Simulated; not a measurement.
# SnTl2As2S6, a composed functional: a self-consistent calculation at fixed positions

Program: an electronic-structure code (development build), plane waves with its own PAW datasets. The cell matches entry 9012866 of the Crystallography Open Database, at 0.962 times its volume per atom.

## Input

Lengths are in Å, energies in eV and positions fractional. Keys for the starting density, mixing and convergence are left out.

```yaml
crystal:
  lattice:
    - [6.59379185, 0.0, 0.0]
    - [-3.29689593, 5.71039155, 0.0]
    - [0.0, 0.0, 7.07154563]
  atoms:
    - { symbol: Sn, position: [0.0, 0.0, 0.0] }
    - { symbol: Tl, position: [0.33333, 0.66667, 0.3823] }
    - { symbol: Tl, position: [0.66667, 0.33333, 0.6177] }
    - { symbol: As, position: [0.33333, 0.66667, 0.9266] }
    - { symbol: As, position: [0.66667, 0.33333, 0.0734] }
    - { symbol: S, position: [0.2051, 0.3346, 0.7684] }
    - { symbol: S, position: [0.6654, 0.8705, 0.7684] }
    - { symbol: S, position: [0.1295, 0.7949, 0.7684] }
    - { symbol: S, position: [0.7949, 0.6654, 0.2316] }
    - { symbol: S, position: [0.3346, 0.1295, 0.2316] }
    - { symbol: S, position: [0.8705, 0.2051, 0.2316] }
kpoints:
  mp_grid: { grid: [3, 3, 3], shift: [0.0, 0.0, 0.0] }
magnetization:
  spin_polarized: false
scf:
  occupations: { method: gaussian, width: 0.0825 }
  lower_state_search: "off"
hamiltonian:
  pseudopotentials: { kind: paw }
  xc:
    exchange: { pbe: { weight: 1.0, kappa: 1.069, mu: 0.119 } }
    correlation: pbesol
basis:
  ecutwfc: 420
```

## Result

- Free energy: -43460.5992 eV per cell, -3950.9636 eV per atom (its zero depends on the PAW datasets)
- Energy extrapolated to zero smearing: -43460.5992 eV per cell
- Valence electrons: 106
- k-points at the start of the run: 8
- Spin: not polarised

Electrons near each atom are the smooth valence density's integral over a sphere (radii in Å: Sn 1.40, Tl 1.40, As 1.40, S 1.32). The spheres may overlap, only waves up to 11 Å⁻¹ are summed, and the values aren't ionic charges.

| Atom | Electrons |
|---|---|
| Sn 1 | 12.35 |
| Tl 2 | 11.14 |
| Tl 3 | 11.14 |
| As 4 | 14.31 |
| As 5 | 14.31 |
| S 6 | 5.36 |
| S 7 | 5.36 |
| S 8 | 5.36 |
| S 9 | 5.36 |
| S 10 | 5.36 |
| S 11 | 5.36 |

Long-wave Fourier components of the smooth valence density, as its integral over the cell times exp(-iG·r), in electrons:

| h k l | d, Å | Re | Im |
|---|---|---|---|
| 0 0 1 | 7.072 | 23.7 | 0.00 |
| 0 1 0 | 5.710 | -7.70 | 0.00 |
| 1 0 0 | 5.710 | -7.70 | 0.00 |
| 1 -1 0 | 5.710 | -7.70 | 0.00 |
| 0 1 1 | 4.443 | 2.02 | 0.00 |
| 0 1 -1 | 4.443 | 12.0 | 0.00 |
| 1 0 1 | 4.443 | 12.0 | 0.00 |
| 1 0 -1 | 4.443 | 2.02 | 0.00 |
| 1 -1 1 | 4.443 | 2.02 | 0.00 |
| 1 -1 -1 | 4.443 | 12.0 | 0.00 |
| 0 0 2 | 3.536 | 4.50 | 0.00 |
| 1 -2 0 | 3.297 | 38.4 | 0.00 |
| 1 1 0 | 3.297 | 38.4 | 0.00 |
| 2 -1 0 | 3.297 | 38.4 | 0.00 |

This state isn't known to be the ground state.
